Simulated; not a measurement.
# Pb2Pt4O8, a composed functional: a self-consistent calculation at fixed positions

Program: an electronic-structure code (development build), plane waves with its own PAW datasets. The cell is a known structure type with other elements put in, at an estimated volume, with no exact symmetry. It was generated, and needn't be a real material.

## Input

Lengths are in Å, energies in eV and positions fractional. Keys for the starting density, mixing and convergence are left out.

```yaml
crystal:
  lattice:
    - [6.10377994, -0.11547033, -0.03775978]
    - [-2.94376659, 5.9234979, 0.19672238]
    - [-1.78578474, -1.3883708, 5.04200898]
  atoms:
    - { symbol: Pb, position: [0.737187, 0.865108, 0.115911] }
    - { symbol: Pb, position: [0.225439, 0.115784, 0.853884] }
    - { symbol: Pt, position: [0.003452, 0.484226, 0.522236] }
    - { symbol: Pt, position: [0.491331, 0.980955, 0.50084] }
    - { symbol: Pt, position: [0.010478, 0.516855, 0.991211] }
    - { symbol: Pt, position: [0.517513, 0.531195, 0.520951] }
    - { symbol: O, position: [0.588655, 0.284211, 0.325122] }
    - { symbol: O, position: [0.375358, 0.713019, 0.689183] }
    - { symbol: O, position: [0.31604, 0.445054, 0.119954] }
    - { symbol: O, position: [0.656318, 0.501268, 0.875366] }
    - { symbol: O, position: [0.185607, 0.862224, 0.192998] }
    - { symbol: O, position: [0.855735, 0.17692, 0.845446] }
    - { symbol: O, position: [0.139821, 0.278615, 0.484984] }
    - { symbol: O, position: [0.865815, 0.701162, 0.532851] }
kpoints:
  mp_grid: { grid: [4, 3, 4], shift: [0.5, 0.5, 0.0] }
magnetization:
  spin_polarized: false
scf:
  occupations: { method: gaussian, width: 0.01 }
  lower_state_search: "off"
hamiltonian:
  pseudopotentials: { kind: paw }
  xc: { exchange: { pbe: 0.23, rpw86: 0.77 }, correlation: lda }
basis:
  ecutwfc: 420
```

## Result

- Free energy: -79458.8219 eV per cell, -5675.6301 eV per atom (its zero depends on the PAW datasets)
- Energy extrapolated to zero smearing: -79458.8217 eV per cell
- Valence electrons: 148
- k-points at the start of the run: 24
- Spin: not polarised

Electrons near each atom are the smooth valence density's integral over a sphere (radii in Å: Pb 1.40, Pt 1.40, O 0.95). The spheres may overlap, only waves up to 11 Å⁻¹ are summed, and the values aren't ionic charges.

| Atom | Electrons |
|---|---|
| Pb 1 | 11.85 |
| Pb 2 | 11.91 |
| Pt 3 | 17.56 |
| Pt 4 | 17.25 |
| Pt 5 | 17.26 |
| Pt 6 | 17.55 |
| O 7 | 5.62 |
| O 8 | 5.79 |
| O 9 | 5.72 |
| O 10 | 5.77 |
| O 11 | 5.76 |
| O 12 | 5.69 |
| O 13 | 5.75 |
| O 14 | 5.82 |

Long-wave Fourier components of the smooth valence density, as the integral over the cell of the density times exp(-iG·r), in electrons:

| h k l | d, Å | Re | Im |
|---|---|---|---|
| 0 1 0 | 5.694 | -24.1 | 3.01 |
| 1 -1 0 | 5.315 | -10.1 | 2.83 |
| 0 0 1 | 5.072 | -17.0 | 6.52 |
| 1 0 0 | 4.977 | -0.10 | -2.66 |
| 1 0 -1 | 4.563 | 18.9 | -3.12 |
| 0 1 -1 | 4.347 | 1.78 | 2.91 |
| 1 -1 -1 | 4.087 | 8.38 | -0.67 |
| 0 1 1 | 3.400 | 10.5 | -5.94 |
| 1 -1 1 | 3.358 | 5.85 | -1.25 |
| 1 -2 0 | 3.295 | 0.82 | 0.83 |
| 1 1 -1 | 3.196 | -14.0 | 5.63 |
| 1 1 0 | 3.057 | -22.0 | -7.06 |
| 1 0 1 | 3.009 | 20.5 | 3.27 |
| 2 -1 -1 | 2.962 | -25.3 | -0.42 |

This state isn't known to be the ground state.
